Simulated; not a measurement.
# CrCaF6, r2SCAN with spin-orbit coupling: a self-consistent calculation at fixed positions

Program: an electronic-structure code (development build), plane waves with its own PAW datasets. The cell is strained, with displaced atoms. It was generated, and needn't be a real material.

## Input

Lengths are in Å, energies in eV and positions fractional. Keys for the starting density, mixing and convergence are left out.

```yaml
crystal:
  lattice:
    - [2.540983, 4.542848, 0.063617]
    - [-2.555778, 4.55139, 0.040884]
    - [0.025031, -2.97807, 4.766238]
  atoms:
    - { symbol: Cr, position: [0.999682, 0.012988, 0.004219] }
    - { symbol: Ca, position: [0.49668, 0.516419, 0.529776] }
    - { symbol: F, position: [0.223011, 0.60585, 0.774493] }
    - { symbol: F, position: [0.887891, 0.199571, 0.73585] }
    - { symbol: F, position: [0.585283, 0.947641, 0.814553] }
    - { symbol: F, position: [0.771596, 0.360684, 0.217643] }
    - { symbol: F, position: [0.073018, 0.785182, 0.247091] }
    - { symbol: F, position: [0.411164, 0.018357, 0.25236] }
kpoints:
  mp_grid: { grid: [4, 4, 4], shift: [0.5, 0.5, 0.5] }
magnetization:
  noncollinear: true
  spin_orbit: true
scf:
  occupations: { method: gaussian, width: 0.1139 }
hamiltonian:
  pseudopotentials: { kind: paw_fr }
  xc: r2scan
basis:
  ecutwfc: 500
```

## Result

- Free energy: -10067.1780 eV per cell, -1258.3972 eV per atom (its zero depends on the PAW datasets)
- Energy extrapolated to zero smearing: -10067.1032 eV per cell
- Valence electrons: 66
- k-points at the start of the run: 32
- Spin: spinor wavefunctions, with every site's spin moment under 0.01 μB

Electrons near each atom are the smooth valence density's integral over a sphere (radii in Å: Cr 1.40, Ca 1.40, F 0.96). The spheres may overlap, only waves up to 11 Å⁻¹ are summed, and the values aren't ionic charges.

| Atom | Electrons |
|---|---|
| Cr 1 | 14.02 |
| Ca 2 | 8.62 |
| F 3 | 6.72 |
| F 4 | 6.74 |
| F 5 | 6.69 |
| F 6 | 6.73 |
| F 7 | 6.70 |
| F 8 | 6.66 |

Long-wave Fourier components of the smooth valence density, as its integral over the cell times exp(-iG·r), in electrons:

| h k l | d, Å | Re | Im |
|---|---|---|---|
| 0 0 1 | 4.800 | 8.24 | 0.62 |
| 1 1 -1 | 4.307 | 8.04 | -0.64 |
| 1 0 0 | 4.265 | 5.29 | 1.02 |
| 0 1 0 | 4.258 | 10.4 | 0.45 |
| 1 1 0 | 3.884 | 21.5 | -0.25 |
| 0 1 -1 | 3.781 | 16.3 | 2.17 |
| 1 0 -1 | 3.748 | 15.5 | 3.16 |
| 1 0 1 | 2.822 | 11.5 | -0.35 |
| 0 1 1 | 2.804 | 15.0 | -2.55 |
| 1 1 -2 | 2.792 | 12.6 | 5.99 |
| 1 2 -1 | 2.609 | 0.06 | -3.65 |
| 2 1 -1 | 2.601 | 2.76 | -2.69 |
| 1 -1 0 | 2.548 | -5.08 | 2.47 |
| 1 1 1 | 2.458 | -2.22 | 1.21 |

This state isn't known to be the ground state.
